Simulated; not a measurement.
# Pt4La4Si4, a composed functional: a self-consistent calculation at fixed positions

Program: an electronic-structure code (development build), plane waves with its own PAW datasets. The cell is disordered. It was generated, and needn't be a real material.

## Input

Lengths are in Å, energies in eV and positions fractional. Keys for the starting density, mixing and convergence are left out.

```yaml
crystal:
  lattice:
    - [5.81346, 1.039683, -1.137449]
    - [0.615084, 7.09884, -0.012538]
    - [-0.090587, -0.534393, 6.721669]
  atoms:
    - { symbol: Pt, position: [0.524189, 0.975562, 0.539008] }
    - { symbol: Pt, position: [0.534859, 0.651597, 0.830933] }
    - { symbol: Pt, position: [0.127182, 0.313108, 0.275499] }
    - { symbol: Pt, position: [0.373349, 0.569326, 0.448315] }
    - { symbol: La, position: [0.933504, 0.788288, 0.129435] }
    - { symbol: La, position: [0.900033, 0.597831, 0.573099] }
    - { symbol: La, position: [0.616424, 0.226469, 0.918677] }
    - { symbol: La, position: [0.118391, 0.996575, 0.745184] }
    - { symbol: Si, position: [0.127503, 0.374763, 0.925433] }
    - { symbol: Si, position: [0.6798, 0.263206, 0.512171] }
    - { symbol: Si, position: [0.60123, 0.56413, 0.185509] }
    - { symbol: Si, position: [0.355723, 0.923158, 0.179167] }
kpoints:
  mp_grid: { grid: [3, 3, 3], shift: [0.5, 0.5, 0.0] }
magnetization:
  spin_polarized: false
scf:
  occupations: { method: cold, width: 0.0216 }
  lower_state_search: "off"
hamiltonian:
  pseudopotentials: { kind: paw }
  xc:
    exchange: { pbe: { weight: 1.0, kappa: 0.943, mu: 0.2097 } }
    correlation: { pbe: { weight: 1.0, beta: 0.0684 } }
basis:
  ecutwfc: 420
```

## Result

- Free energy: -77553.2949 eV per cell, -6462.7746 eV per atom (its zero depends on the PAW datasets)
- Energy extrapolated to zero smearing: -77553.2946 eV per cell
- Valence electrons: 132
- k-points at the start of the run: 14
- Spin: not polarised

Electrons near each atom are the smooth valence density's integral over a sphere (radii in Å: Pt 1.40, La 1.40, Si 1.40). The spheres may overlap, only waves up to 11 Å⁻¹ are summed, and the values aren't ionic charges.

| Atom | Electrons |
|---|---|
| Pt 1 | 16.99 |
| Pt 2 | 17.04 |
| Pt 3 | 16.86 |
| Pt 4 | 17.09 |
| La 5 | 8.31 |
| La 6 | 8.40 |
| La 7 | 8.35 |
| La 8 | 8.35 |
| Si 9 | 3.34 |
| Si 10 | 3.29 |
| Si 11 | 3.48 |
| Si 12 | 3.25 |

Long-wave Fourier components of the smooth valence density, as its integral over the cell times exp(-iG·r), in electrons:

| h k l | d, Å | Re | Im |
|---|---|---|---|
| 0 1 0 | 6.885 | -12.1 | 10.0 |
| 0 0 1 | 6.583 | -17.9 | 3.44 |
| 1 0 0 | 5.694 | -20.1 | -8.69 |
| 1 1 0 | 5.035 | -7.65 | -9.55 |
| 0 1 -1 | 4.827 | 14.0 | -12.4 |
| 1 0 -1 | 4.814 | 25.0 | 27.9 |
| 0 1 1 | 4.692 | -11.9 | 5.65 |
| 1 1 -1 | 4.450 | -0.14 | -16.5 |
| 1 -1 0 | 3.940 | 6.71 | 19.5 |
| 1 0 1 | 3.932 | -2.95 | -8.65 |
| 1 1 1 | 3.663 | 18.5 | 8.35 |
| 1 -1 -1 | 3.581 | 3.31 | -9.67 |
| 0 2 0 | 3.443 | 4.85 | -10.2 |
| 1 2 0 | 3.329 | -8.32 | 13.2 |

This state isn't known to be the ground state.
